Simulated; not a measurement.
# YTe, a composed functional: a self-consistent calculation at fixed positions

Program: an electronic-structure code (development build), plane waves with its own PAW datasets. The cell is strained, with displaced atoms. It was generated, and needn't be a real material.

## Input

Lengths are in Å, energies in eV and positions fractional. Keys for the starting density, mixing and convergence are left out.

```yaml
crystal:
  lattice:
    - [-0.060021, 3.109777, 2.98429]
    - [2.826346, -0.016878, 2.941147]
    - [2.853825, 3.094112, -0.044357]
  atoms:
    - { symbol: "Y", position: [0.550425, 0.568053, 0.450407] }
    - { symbol: Te, position: [0.976793, 0.026968, 0.949516] }
kpoints:
  mp_grid: { grid: [3, 3, 3], shift: [0, 0, 0] }
magnetization:
  spin_polarized: false
scf:
  occupations: { method: fermi_dirac, width: 0.114 }
hamiltonian:
  pseudopotentials: { kind: paw }
  xc: { exchange: pbesol, correlation: pbesol, exx: { coeff: 0.068 } }
basis:
  ecutwfc: 420
```

## Result

The hybrid ran on the mesh above. Its free energy and density were then corrected to a 5×5×5 mesh, by adding the change that a PBEsol run showed between the two meshes.

- Free energy: -10710.3637 eV per cell, -5355.1819 eV per atom (its zero depends on the PAW datasets)
- Valence electrons: 27
- k-points at the start of the run: 14
- Spin: not polarised

Electrons near each atom are the smooth valence density's integral over a sphere (radii in Å: Y 1.40, Te 1.40). The spheres may overlap, only waves up to 11 Å⁻¹ are summed, and the values aren't ionic charges.

| Atom | Electrons |
|---|---|
| Y 1 | 9.07 |
| Te 2 | 14.43 |

Long-wave Fourier components of the smooth valence density, as its integral over the cell times exp(-iG·r), in electrons:

| h k l | d, Å | Re | Im |
|---|---|---|---|
| 1 0 0 | 3.493 | 4.68 | 3.51 |
| 0 0 1 | 3.469 | 4.27 | 1.44 |
| 0 1 0 | 3.422 | 4.87 | 0.74 |
| 1 1 1 | 3.396 | 4.52 | 5.59 |
| 1 0 1 | 3.110 | 14.2 | 4.29 |
| 1 1 0 | 2.984 | 13.1 | -3.76 |
| 0 1 1 | 2.869 | 13.8 | 0.75 |
| 0 1 -1 | 2.154 | 8.22 | -5.24 |
| 2 1 1 | 2.152 | 8.39 | 0.59 |
| 1 -1 0 | 2.120 | 9.30 | 2.35 |
| 1 0 -1 | 2.100 | 8.75 | -2.88 |
| 1 1 2 | 2.098 | 8.32 | 3.29 |
| 1 2 1 | 2.038 | 7.99 | -1.44 |
| 2 0 1 | 1.865 | 2.07 | 3.86 |

This state isn't known to be the ground state.
